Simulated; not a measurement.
# Mn2I3, r2SCAN: a self-consistent calculation at fixed positions

Program: an electronic-structure code (development build), plane waves with its own PAW datasets. The cell is a crystal's, with a point defect. It was generated, and needn't be a real material.

## Input

Lengths are in Å, energies in eV and positions fractional. Keys for the starting density, mixing and convergence are left out.

```yaml
crystal:
  lattice:
    - [6.169596, 3.54402, -0.155933]
    - [-2.057678, 3.546004, 0.035188]
    - [3.956973, -0.02483, 6.571166]
  atoms:
    - { symbol: Mn, position: [0.038678, 0.013104, 0.018318] }
    - { symbol: Mn, position: [0.514435, 0.502805, 0.996229] }
    - { symbol: I, position: [0.555859, 0.1277, 0.228498] }
    - { symbol: I, position: [0.447873, 0.859208, 0.755367] }
    - { symbol: I, position: [0.96909, 0.357862, 0.758112] }
kpoints:
  mp_grid: { grid: [3, 5, 3], shift: [0.5, 0.0, 0.0] }
magnetization:
  spin_polarized: false
scf:
  occupations: { method: fermi_dirac, width: 0.0168 }
  lower_state_search: "off"
hamiltonian:
  pseudopotentials: { kind: paw }
  xc: r2scan
basis:
  ecutwfc: 500
```

## Result

- Free energy: -30386.4767 eV per cell, -6077.2953 eV per atom (its zero depends on the PAW datasets)
- Energy extrapolated to zero smearing: -30386.4694 eV per cell
- Valence electrons: 81
- k-points at the start of the run: 23
- Spin: not polarised

Electrons near each atom are the smooth valence density's integral over a sphere (radii in Å: Mn 1.40, I 1.40). The spheres may overlap, only waves up to 11 Å⁻¹ are summed, and the values aren't ionic charges.

| Atom | Electrons |
|---|---|
| Mn 1 | 13.87 |
| Mn 2 | 14.00 |
| I 3 | 15.09 |
| I 4 | 15.09 |
| I 5 | 15.05 |

Long-wave Fourier components of the smooth valence density, as its integral over the cell times exp(-iG·r), in electrons:

| h k l | d, Å | Re | Im |
|---|---|---|---|
| 0 0 1 | 6.661 | 30.6 | 14.1 |
| 1 0 0 | 6.390 | -13.9 | 1.23 |
| 1 0 1 | 6.161 | 4.51 | 11.3 |
| 0 1 0 | 3.937 | 8.62 | -9.70 |
| 0 1 -1 | 3.899 | 9.72 | 7.85 |
| 1 0 -1 | 3.843 | -7.17 | -11.4 |
| 1 0 2 | 3.694 | 10.4 | -3.70 |
| 1 -1 1 | 3.557 | 1.66 | -12.1 |
| 2 0 1 | 3.555 | 3.95 | 2.35 |
| 1 1 0 | 3.545 | 7.99 | -15.3 |
| 0 0 2 | 3.331 | -10.6 | -2.77 |
| 2 0 0 | 3.195 | 46.4 | -3.33 |
| 1 -1 0 | 3.187 | -5.34 | 5.18 |
| 1 1 -1 | 3.139 | -8.53 | 1.02 |

This state isn't known to be the ground state.
